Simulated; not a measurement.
# CaPb6, PBEsol: a self-consistent calculation at fixed positions

Program: an electronic-structure code (development build), plane waves with its own PAW datasets. The cell is a crystal's, with a point defect. It was generated, and needn't be a real material.

## Input

Lengths are in Å, energies in eV and positions fractional. Keys for the starting density, mixing and convergence are left out.

```yaml
crystal:
  lattice:
    - [9.852718, -0.000606, -0.017424]
    - [-0.000303, 4.777367, -0.010972]
    - [-0.008712, -0.010972, 4.727785]
  atoms:
    - { symbol: Ca, position: [0.508151, 0.94199, 0.983443] }
    - { symbol: Pb, position: [0.00406, 0.54252, 0.489602] }
    - { symbol: Pb, position: [0.503697, 0.487747, 0.539312] }
    - { symbol: Pb, position: [0.234264, 0.979591, 0.492689] }
    - { symbol: Pb, position: [0.757192, 0.997029, 0.517889] }
    - { symbol: Pb, position: [0.262597, 0.482744, 0.007655] }
    - { symbol: Pb, position: [0.741833, 0.504017, 0.005741] }
kpoints:
  mp_grid: { grid: [2, 4, 4], shift: [0.0, 0.0, 0.5] }
magnetization:
  spin_polarized: false
scf:
  occupations: { method: fermi_dirac, width: 0.0111 }
  lower_state_search: "off"
hamiltonian:
  pseudopotentials: { kind: paw }
  xc: pbesol
basis:
  ecutwfc: 420
```

## Result

- Free energy: -72323.8945 eV per cell, -10331.9849 eV per atom (its zero depends on the PAW datasets)
- Energy extrapolated to zero smearing: -72323.8943 eV per cell
- Valence electrons: 94
- k-points at the start of the run: 16
- Spin: not polarised

Electrons near each atom are the smooth valence density's integral over a sphere (radii in Å: Ca 1.40, Pb 1.40). The spheres may overlap, only waves up to 11 Å⁻¹ are summed, and the values aren't ionic charges.

| Atom | Electrons |
|---|---|
| Ca 1 | 8.50 |
| Pb 2 | 11.96 |
| Pb 3 | 12.09 |
| Pb 4 | 12.00 |
| Pb 5 | 12.00 |
| Pb 6 | 12.01 |
| Pb 7 | 12.03 |

Long-wave Fourier components of the smooth valence density, as its integral over the cell times exp(-iG·r), in electrons:

| h k l | d, Å | Re | Im |
|---|---|---|---|
| 1 0 0 | 9.853 | -9.08 | 0.52 |
| 2 0 0 | 4.926 | -13.5 | -2.39 |
| 0 1 0 | 4.777 | -13.8 | 5.35 |
| 0 0 1 | 4.728 | -13.2 | 2.49 |
| 1 -1 0 | 4.299 | -3.21 | -0.62 |
| 1 1 0 | 4.298 | -3.80 | 1.41 |
| 1 0 -1 | 4.268 | -8.19 | 4.21 |
| 1 0 1 | 4.256 | -11.8 | -3.32 |
| 2 -1 0 | 3.430 | -11.5 | -4.38 |
| 2 1 0 | 3.429 | -10.1 | 2.11 |
| 2 0 -1 | 3.417 | -10.6 | -0.77 |
| 2 0 1 | 3.405 | -10.5 | 3.84 |
| 0 1 -1 | 3.368 | -11.5 | -1.67 |
| 0 1 1 | 3.353 | -11.3 | -0.96 |

This state isn't known to be the ground state.
